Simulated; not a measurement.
# ISr2N, HSE06: a self-consistent calculation at fixed positions

Program: an electronic-structure code (development build), plane waves with its own PAW datasets. The cell is strained, with displaced atoms. It was generated, and needn't be a real material.

## Input

Lengths are in Å, energies in eV and positions fractional. Keys for the starting density, mixing and convergence are left out.

```yaml
crystal:
  lattice:
    - [4.08618, 0.029026, 0.004376]
    - [-2.017952, 3.445551, -0.074791]
    - [-0.008361, -2.467576, 7.883007]
  atoms:
    - { symbol: I, position: [0.015185, 0.992775, 0.977696] }
    - { symbol: Sr, position: [0.196831, 0.455153, 0.662731] }
    - { symbol: Sr, position: [0.782637, 0.532024, 0.336769] }
    - { symbol: "N", position: [0.485644, 0.988599, 0.495379] }
kpoints:
  mp_grid: { grid: [3, 3, 1], shift: [0, 0, 0] }
magnetization:
  spin_polarized: false
scf:
  occupations: { method: fermi_dirac }
hamiltonian:
  pseudopotentials: { kind: paw }
  xc: hse06
basis:
  ecutwfc: 420
```

## Result

The hybrid ran on the mesh above. Its free energy and density were then corrected to a 5×6×3 mesh, by adding the change that a PBE run showed between the two meshes.

- Free energy: -14999.3594 eV per cell, -3749.8398 eV per atom (its zero depends on the PAW datasets)
- Valence electrons: 42
- k-points at the start of the run: 5
- Spin: not polarised

Electrons near each atom are the smooth valence density's integral over a sphere (radii in Å: I 1.40, Sr 1.40, N 1.02). The spheres may overlap, only waves up to 11 Å⁻¹ are summed, and the values aren't ionic charges.

| Atom | Electrons |
|---|---|
| I 1 | 15.19 |
| Sr 2 | 8.09 |
| Sr 3 | 8.08 |
| N 4 | 4.68 |

Long-wave Fourier components of the smooth valence density, as its integral over the cell times exp(-iG·r), in electrons:

| h k l | d, Å | Re | Im |
|---|---|---|---|
| 0 0 1 | 7.830 | 1.53 | 2.05 |
| 0 0 2 | 3.915 | 10.7 | 3.68 |
| 1 0 0 | 3.491 | 10.2 | -1.29 |
| 1 -1 0 | 3.446 | 6.83 | -1.67 |
| 0 1 -1 | 3.441 | 10.4 | -1.11 |
| 1 0 -1 | 3.408 | 4.68 | -3.04 |
| 1 -1 1 | 3.372 | 6.24 | -0.05 |
| 0 1 0 | 3.280 | 4.78 | 0.38 |
| 0 1 -2 | 3.035 | 19.9 | -2.11 |
| 1 0 1 | 3.007 | 20.1 | 1.33 |
| 1 -1 -1 | 2.974 | 21.2 | -2.65 |
| 1 0 -2 | 2.853 | 12.0 | -3.27 |
| 1 -1 2 | 2.836 | 14.0 | 1.30 |
| 0 1 1 | 2.731 | 11.8 | 1.65 |

This state isn't known to be the ground state.
